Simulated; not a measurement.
# Nb2Pb2, a composed functional: a self-consistent calculation at fixed positions

Program: an electronic-structure code (development build), plane waves with its own PAW datasets. The cell is a known structure type with other elements put in, at an estimated volume. It was generated, and needn't be a real material.

## Input

Lengths are in Å, energies in eV and positions fractional. Keys for the starting density, mixing and convergence are left out.

```yaml
crystal:
  lattice:
    - [4.05337829, 0.0, 0.0]
    - [0.0, 4.05337829, 0.0]
    - [0.0, 0.0, 6.5610463]
  atoms:
    - { symbol: Nb, position: [0.25, 0.25, 0.8574], spin: 1.0 }
    - { symbol: Nb, position: [0.75, 0.75, 0.1426], spin: -1.0 }
    - { symbol: Pb, position: [0.25, 0.25, 0.2539] }
    - { symbol: Pb, position: [0.75, 0.75, 0.7461] }
kpoints:
  mp_grid: { grid: [5, 5, 3], shift: [0, 0, 0] }
magnetization:
  spin_polarized: true
scf:
  occupations: { method: fermi_dirac, width: 0.0368 }
hamiltonian:
  pseudopotentials: { kind: paw }
  xc: { exchange: pbe, correlation: pbe, exx: { coeff: 0.11 } }
basis:
  ecutwfc: 420
```

## Result

- Free energy: -32915.3376 eV per cell, -8228.8344 eV per atom (its zero depends on the PAW datasets)
- Energy extrapolated to zero smearing: -32915.3328 eV per cell
- Valence electrons: 54
- k-points at the start of the run: 12
- Spin: collinear
- Total spin moment of the cell: about 0.1 μB

Electrons near each atom are the smooth valence density's integral over a sphere (radii in Å: Nb 1.40, Pb 1.40). The spheres may overlap, only waves up to 11 Å⁻¹ are summed, and the values aren't ionic charges. The spin moments are the program's own, from other spheres that don't overlap.

| Atom | Electrons | Spin moment, μB |
|---|---|---|
| Nb 1 | 11.17 | 0.02 |
| Nb 2 | 11.17 | 0.02 |
| Pb 3 | 12.27 | 0.00 |
| Pb 4 | 12.27 | 0.00 |

Long-wave Fourier components of the smooth valence density, as its integral over the cell times exp(-iG·r), in electrons:

| h k l | d, Å | Re | Im |
|---|---|---|---|
| 0 0 1 | 6.561 | 13.3 | 0.00 |
| 0 1 1 | 3.448 | -5.15 | 0.00 |
| 0 1 -1 | 3.448 | 5.15 | 0.00 |
| 1 0 1 | 3.448 | -5.15 | 0.00 |
| 1 0 -1 | 3.448 | 5.15 | 0.00 |
| 0 0 2 | 3.280 | -19.2 | 0.00 |
| 1 1 0 | 2.866 | -26.9 | 0.00 |
| 1 -1 0 | 2.866 | 26.9 | 0.00 |
| 1 1 1 | 2.627 | -6.95 | 0.00 |
| 1 1 -1 | 2.627 | -6.95 | 0.00 |
| 1 -1 1 | 2.627 | 6.95 | 0.00 |
| 1 -1 -1 | 2.627 | 6.95 | 0.00 |
| 0 1 2 | 2.550 | 11.3 | 0.00 |
| 0 1 -2 | 2.550 | -11.3 | 0.00 |

This state isn't known to be the ground state.
